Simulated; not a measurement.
# Tm2H2I2, a composed functional: a self-consistent calculation at fixed positions

Program: an electronic-structure code (development build), plane waves with its own PAW datasets. The cell is a known structure type with other elements put in, then strained and with its atoms displaced. It was generated, and needn't be a real material.

## Input

Lengths are in Å, energies in eV and positions fractional. Keys for the starting density, mixing and convergence are left out.

```yaml
crystal:
  lattice:
    - [3.843457, -0.001457, 0.047429]
    - [-0.001457, 3.811227, 0.019907]
    - [0.111834, 0.046939, 9.115801]
  atoms:
    - { symbol: Tm, position: [0.029189, 0.494338, 0.105842] }
    - { symbol: Tm, position: [0.499271, 0.970382, 0.863013] }
    - { symbol: H, position: [0.971972, 0.000812, 0.013972] }
    - { symbol: H, position: [0.481845, 0.47207, 0.004888] }
    - { symbol: I, position: [0.007069, 0.535242, 0.666056] }
    - { symbol: I, position: [0.496013, 0.946364, 0.324974] }
kpoints:
  mp_grid: { grid: [5, 5, 2], shift: [0.5, 0.0, 0.0] }
magnetization:
  spin_polarized: false
scf:
  occupations: { method: fermi_dirac }
  lower_state_search: "off"
hamiltonian:
  pseudopotentials: { kind: paw }
  xc:
    exchange: { pbe: { weight: 1.0, kappa: 0.52, mu: 0.247 } }
    correlation: pbe
basis:
  ecutwfc: 420
```

## Result

- Free energy: -40954.9790 eV per cell, -6825.8298 eV per atom (its zero depends on the PAW datasets)
- Energy extrapolated to zero smearing: -40954.6305 eV per cell
- Valence electrons: 82
- k-points at the start of the run: 26
- Spin: not polarised

Electrons near each atom are the smooth valence density's integral over a sphere (radii in Å: Tm 1.40, H 0.66, I 1.40). The spheres may overlap, only waves up to 11 Å⁻¹ are summed, and the values aren't ionic charges.

| Atom | Electrons |
|---|---|
| Tm 1 | 20.98 |
| Tm 2 | 20.91 |
| H 3 | 0.71 |
| H 4 | 0.72 |
| I 5 | 15.12 |
| I 6 | 15.10 |

Long-wave Fourier components of the smooth valence density, as its integral over the cell times exp(-iG·r), in electrons:

| h k l | d, Å | Re | Im |
|---|---|---|---|
| 0 0 1 | 9.113 | 18.0 | 2.49 |
| 0 0 2 | 4.557 | -10.8 | -0.64 |
| 1 0 0 | 3.843 | -0.35 | -4.14 |
| 0 1 0 | 3.811 | -0.63 | 9.19 |
| 1 0 1 | 3.572 | -0.17 | -5.36 |
| 0 1 1 | 3.529 | -3.36 | 2.42 |
| 1 0 -1 | 3.510 | 3.19 | 1.21 |
| 0 1 -1 | 3.503 | -0.18 | -5.48 |
| 0 0 3 | 3.038 | 1.80 | -4.66 |
| 1 0 2 | 2.974 | 4.11 | -47.8 |
| 0 1 2 | 2.938 | -10.9 | 42.5 |
| 0 1 -2 | 2.909 | -2.58 | -49.7 |
| 1 0 -2 | 2.902 | 9.73 | 46.5 |
| 1 -1 0 | 2.707 | -45.5 | 7.21 |

This state isn't known to be the ground state.
